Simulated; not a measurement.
# PtCrS2, PBE0: a self-consistent calculation at fixed positions

Program: an electronic-structure code (development build), plane waves with its own PAW datasets. The cell is a known structure type with other elements put in, at an estimated volume. It was generated, and needn't be a real material.

## Input

Lengths are in Å, energies in eV and positions fractional. Keys for the starting density, mixing and convergence are left out.

```yaml
crystal:
  lattice:
    - [1.71575272, 2.97176443, 0.0]
    - [-1.71575272, 2.97176443, 0.0]
    - [0.0, -1.98117629, 6.69837335]
  atoms:
    - { symbol: Pt, position: [0.156, 0.156, 0.468] }
    - { symbol: Cr, position: [0.0, 0.0, 0.0], spin: 3.0 }
    - { symbol: S, position: [0.2713, 0.2713, 0.8139] }
    - { symbol: S, position: [0.7341, 0.7341, 0.2023] }
kpoints:
  mp_grid: { grid: [4, 4, 2], shift: [0, 0, 0] }
magnetization:
  spin_polarized: true
scf:
  occupations: { method: cold, width: 0.0334 }
hamiltonian:
  pseudopotentials: { kind: paw }
  xc: pbe0
basis:
  ecutwfc: 420
```

## Result

The hybrid ran on the mesh above. Its free energy and density were then corrected to a 6×6×3 mesh, by adding the change that a PBE run showed between the two meshes.

- Free energy: -17706.2347 eV per cell, -4426.5587 eV per atom (its zero depends on the PAW datasets)
- Valence electrons: 44
- k-points at the start of the run: 14
- Spin: collinear
- Total spin moment of the cell: about 1.9 μB

Electrons near each atom are the smooth valence density's integral over a sphere (radii in Å: Pt 1.40, Cr 1.40, S 1.32). The spheres may overlap, only waves up to 11 Å⁻¹ are summed, and the values aren't ionic charges. The spin moments are the program's own, from other spheres that don't overlap.

| Atom | Electrons | Spin moment, μB |
|---|---|---|
| Pt 1 | 16.79 | -0.61 |
| Cr 2 | 13.57 | 2.73 |
| S 3 | 5.62 | -0.14 |
| S 4 | 5.51 | -0.17 |

Long-wave Fourier components of the smooth valence density, as its integral over the cell times exp(-iG·r), in electrons:

| h k l | d, Å | Re | Im |
|---|---|---|---|
| 0 0 1 | 6.698 | 0.35 | -3.35 |
| 0 0 2 | 3.349 | 16.3 | 5.11 |
| 0 1 0 | 2.940 | 14.5 | -8.81 |
| 1 1 -1 | 2.940 | 14.5 | 8.81 |
| 1 0 0 | 2.940 | 14.5 | -8.81 |
| 0 1 -1 | 2.850 | 0.51 | 9.37 |
| 1 0 -1 | 2.850 | 0.51 | 9.37 |
| 1 1 0 | 2.850 | 0.51 | -9.36 |
| 0 1 1 | 2.558 | 5.12 | 6.25 |
| 1 1 -2 | 2.558 | 5.13 | -6.25 |
| 1 0 1 | 2.558 | 5.12 | 6.25 |
| 0 1 -2 | 2.389 | 7.66 | -8.44 |
| 1 0 -2 | 2.389 | 7.66 | -8.44 |
| 1 1 1 | 2.389 | 7.66 | 8.43 |

This state isn't known to be the ground state. A hybrid can settle in a wrong state on a partly filled d or f shell, so these values are doubtful.
